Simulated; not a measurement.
# Li2ZrTeH6Be, RPBE: a self-consistent calculation at fixed positions

Program: an electronic-structure code (development build), plane waves with its own PAW datasets. The cell is a crystal's, with a point defect. It was generated, and needn't be a real material.

## Input

Lengths are in Å, energies in eV and positions fractional. Keys for the starting density, mixing and convergence are left out.

```yaml
crystal:
  lattice:
    - [5.39436, 0.09226, 0.072095]
    - [-2.617281, 4.583657, -0.200417]
    - [-2.606207, 1.327751, 4.596106]
  atoms:
    - { symbol: Li, position: [0.277258, 0.71982, 0.859471] }
    - { symbol: Li, position: [0.769657, 0.234029, 0.284488] }
    - { symbol: Zr, position: [0.979413, 0.016546, 0.971905] }
    - { symbol: Te, position: [0.503149, 0.509134, 0.508309] }
    - { symbol: H, position: [0.129146, 0.27074, 0.234179] }
    - { symbol: H, position: [0.730885, 0.619272, 0.234425] }
    - { symbol: H, position: [0.359821, 0.861757, 0.234805] }
    - { symbol: H, position: [0.220087, 0.393173, 0.720582] }
    - { symbol: H, position: [0.629592, 0.119525, 0.730835] }
    - { symbol: H, position: [0.895047, 0.793618, 0.720079] }
    - { symbol: Be, position: [0.951953, 0.5676, 0.486465] }
kpoints:
  mp_grid: { grid: [4, 4, 4], shift: [0.0, 0.0, 0.5] }
magnetization:
  spin_polarized: false
scf:
  occupations: { method: fermi_dirac }
  lower_state_search: "off"
hamiltonian:
  pseudopotentials: { kind: paw }
  xc: rpbe
total_charge: -2
basis:
  ecutwfc: 420
```

## Result

- Free energy: -11759.6510 eV per cell, -1069.0592 eV per atom (its zero depends on the PAW datasets)
- Energy extrapolated to zero smearing: -11759.5857 eV per cell
- Valence electrons: 44
- k-points at the start of the run: 32
- Spin: not polarised

Electrons near each atom are the smooth valence density's integral over a sphere (radii in Å: Li 1.40, Zr 1.40, Te 1.40, H 0.66, Be 1.31). The spheres may overlap, only waves up to 11 Å⁻¹ are summed, and the values aren't ionic charges.

| Atom | Electrons |
|---|---|
| Li 1 | 2.99 |
| Li 2 | 2.94 |
| Zr 3 | 10.35 |
| Te 4 | 14.37 |
| H 5 | 0.69 |
| H 6 | 0.75 |
| H 7 | 0.65 |
| H 8 | 0.68 |
| H 9 | 0.69 |
| H 10 | 0.70 |
| Be 11 | 2.45 |

Long-wave Fourier components of the smooth valence density, as its integral over the cell times exp(-iG·r), in electrons:

| h k l | d, Å | Re | Im |
|---|---|---|---|
| 0 0 1 | 4.676 | -4.29 | 1.65 |
| 0 1 0 | 4.484 | -4.92 | 0.41 |
| 1 0 0 | 4.466 | -2.47 | 1.61 |
| 1 -1 -1 | 4.282 | -3.29 | 0.08 |
| 1 -1 0 | 3.949 | 14.6 | 3.08 |
| 1 0 -1 | 3.943 | 14.8 | -1.75 |
| 0 1 1 | 3.736 | 16.0 | 0.64 |
| 0 1 -1 | 2.896 | 17.4 | -0.29 |
| 1 0 1 | 2.802 | 15.7 | -1.05 |
| 1 1 0 | 2.716 | 15.3 | -0.42 |
| 1 -1 -2 | 2.708 | 15.3 | 2.05 |
| 2 -1 -1 | 2.695 | 15.3 | 2.01 |
| 1 -2 -1 | 2.633 | 14.4 | 1.69 |
| 1 -1 1 | 2.460 | -4.39 | 2.72 |

This state isn't known to be the ground state.
